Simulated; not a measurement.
# Bi2Na6, r2SCAN: a self-consistent calculation at fixed positions

Program: an electronic-structure code (development build), plane waves with its own PAW datasets. The cell is strained, with displaced atoms. It was generated, and needn't be a real material.

## Input

Lengths are in Å, energies in eV and positions fractional. Keys for the starting density, mixing and convergence are left out.

```yaml
crystal:
  lattice:
    - [5.665216, -0.007175, 0.002126]
    - [-2.838822, 4.882712, 0.014098]
    - [0.003767, 0.031025, 9.857057]
  atoms:
    - { symbol: Bi, position: [0.31238, 0.641897, 0.23157] }
    - { symbol: Bi, position: [0.652876, 0.320081, 0.744161] }
    - { symbol: Na, position: [0.962119, 0.999788, 0.255077] }
    - { symbol: Na, position: [0.98894, 0.998928, 0.756488] }
    - { symbol: Na, position: [0.334565, 0.677976, 0.578953] }
    - { symbol: Na, position: [0.676644, 0.337126, 0.087475] }
    - { symbol: Na, position: [0.312192, 0.639708, 0.920658] }
    - { symbol: Na, position: [0.647799, 0.340911, 0.41792] }
kpoints:
  mp_grid: { grid: [4, 4, 2], shift: [0.5, 0.0, 0.0] }
magnetization:
  spin_polarized: false
scf:
  occupations: { method: fermi_dirac }
  lower_state_search: "off"
hamiltonian:
  pseudopotentials: { kind: paw }
  xc: r2scan
basis:
  ecutwfc: 500
```

## Result

- Free energy: -33757.6360 eV per cell, -4219.7045 eV per atom (its zero depends on the PAW datasets)
- Energy extrapolated to zero smearing: -33757.6345 eV per cell
- Valence electrons: 84
- k-points at the start of the run: 16
- Spin: not polarised

Electrons near each atom are the smooth valence density's integral over a sphere (radii in Å: Bi 1.40, Na 1.40). The spheres may overlap, only waves up to 11 Å⁻¹ are summed, and the values aren't ionic charges.

| Atom | Electrons |
|---|---|
| Bi 1 | 12.91 |
| Bi 2 | 12.90 |
| Na 3 | 8.23 |
| Na 4 | 8.22 |
| Na 5 | 8.18 |
| Na 6 | 8.19 |
| Na 7 | 8.21 |
| Na 8 | 8.19 |

Long-wave Fourier components of the smooth valence density, as the integral over the cell of the density times exp(-iG·r), in electrons:

| h k l | d, Å | Re | Im |
|---|---|---|---|
| 0 0 1 | 9.857 | 1.04 | -0.43 |
| 0 0 2 | 4.928 | -22.8 | -2.71 |
| 1 -1 0 | 4.905 | -11.0 | 1.90 |
| 1 0 0 | 4.894 | -11.0 | 0.41 |
| 0 1 0 | 4.879 | -13.5 | -1.64 |
| 1 -1 -1 | 4.396 | -8.41 | 2.77 |
| 1 0 1 | 4.390 | -3.30 | -2.59 |
| 1 -1 1 | 4.387 | 6.62 | 2.14 |
| 0 1 1 | 4.384 | 4.30 | 2.89 |
| 1 0 -1 | 4.377 | 6.69 | -0.29 |
| 0 1 -1 | 4.362 | -7.60 | -1.85 |
| 1 -1 -2 | 3.481 | -13.0 | -5.56 |
| 1 0 2 | 3.479 | -12.5 | -0.39 |
| 0 1 2 | 3.478 | -10.8 | 3.29 |

This state isn't known to be the ground state.
